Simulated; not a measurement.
# Cu2F4, PBE +U: a self-consistent calculation at fixed positions

Program: an electronic-structure code (development build), plane waves with its own PAW datasets. The cell is a known structure type with other elements put in, at an estimated volume. It was generated, and needn't be a real material.

## Input

Lengths are in Å, energies in eV and positions fractional. Keys for the starting density, mixing and convergence are left out.

```yaml
crystal:
  lattice:
    - [4.68213415, 0.0, 0.0]
    - [0.0, 4.68213415, 0.0]
    - [0.0, 0.0, 3.07780873]
  atoms:
    - { symbol: Cu, position: [0.0, 0.0, 0.0], spin: 1.0 }
    - { symbol: Cu, position: [0.5, 0.5, 0.5], spin: -1.0 }
    - { symbol: F, position: [0.304, 0.304, 0.0] }
    - { symbol: F, position: [0.696, 0.696, 0.0] }
    - { symbol: F, position: [0.804, 0.196, 0.5] }
    - { symbol: F, position: [0.196, 0.804, 0.5] }
kpoints:
  mp_grid: { grid: [4, 4, 6], shift: [0.5, 0.5, 0.5] }
magnetization:
  spin_polarized: true
scf:
  occupations: { method: gaussian, width: 0.022 }
hamiltonian:
  pseudopotentials: { kind: paw }
  xc: pbe
  hubbard:
    sites: [{ species: Cu, l: d, u_eff: 4.25 }]
    projectors: all-electron-ortho-atomic
basis:
  ecutwfc: 420
```

## Result

- Free energy: -16479.9947 eV per cell, -2746.6658 eV per atom (its zero depends on the PAW datasets)
- Energy extrapolated to zero smearing: -16479.9947 eV per cell
- Valence electrons: 66
- k-points at the start of the run: 18
- Spin: collinear
- Total spin moment of the cell: about 0.0 μB

Electrons near each atom are the smooth valence density's integral over a sphere (radii in Å: Cu 1.40, F 0.96). The spheres may overlap, only waves up to 11 Å⁻¹ are summed, and the values aren't ionic charges. The spin moments are the program's own, from other spheres that don't overlap.

| Atom | Electrons | Spin moment, μB |
|---|---|---|
| Cu 1 | 18.66 | 0.78 |
| Cu 2 | 18.66 | -0.78 |
| F 3 | 6.72 | 0.03 |
| F 4 | 6.72 | 0.03 |
| F 5 | 6.72 | -0.03 |
| F 6 | 6.72 | -0.03 |

Long-wave Fourier components of the smooth valence density, as its integral over the cell times exp(-iG·r), in electrons:

| h k l | d, Å | Re | Im |
|---|---|---|---|
| 1 1 0 | 3.311 | 32.3 | 0.00 |
| 1 -1 0 | 3.311 | 32.3 | 0.00 |
| 0 1 1 | 2.572 | 20.1 | 0.00 |
| 0 1 -1 | 2.572 | 20.1 | 0.00 |
| 1 0 1 | 2.572 | 20.1 | 0.00 |
| 1 0 -1 | 2.572 | 20.1 | 0.00 |
| 0 2 0 | 2.341 | 11.0 | 0.00 |
| 2 0 0 | 2.341 | 11.0 | 0.00 |
| 1 1 1 | 2.254 | -15.9 | 0.00 |
| 1 1 -1 | 2.254 | -15.9 | 0.00 |
| 1 -1 1 | 2.254 | 15.9 | 0.00 |
| 1 -1 -1 | 2.254 | 15.9 | 0.00 |
| 1 2 0 | 2.094 | 10.1 | 0.00 |
| 1 -2 0 | 2.094 | -10.1 | 0.00 |

This state isn't known to be the ground state.
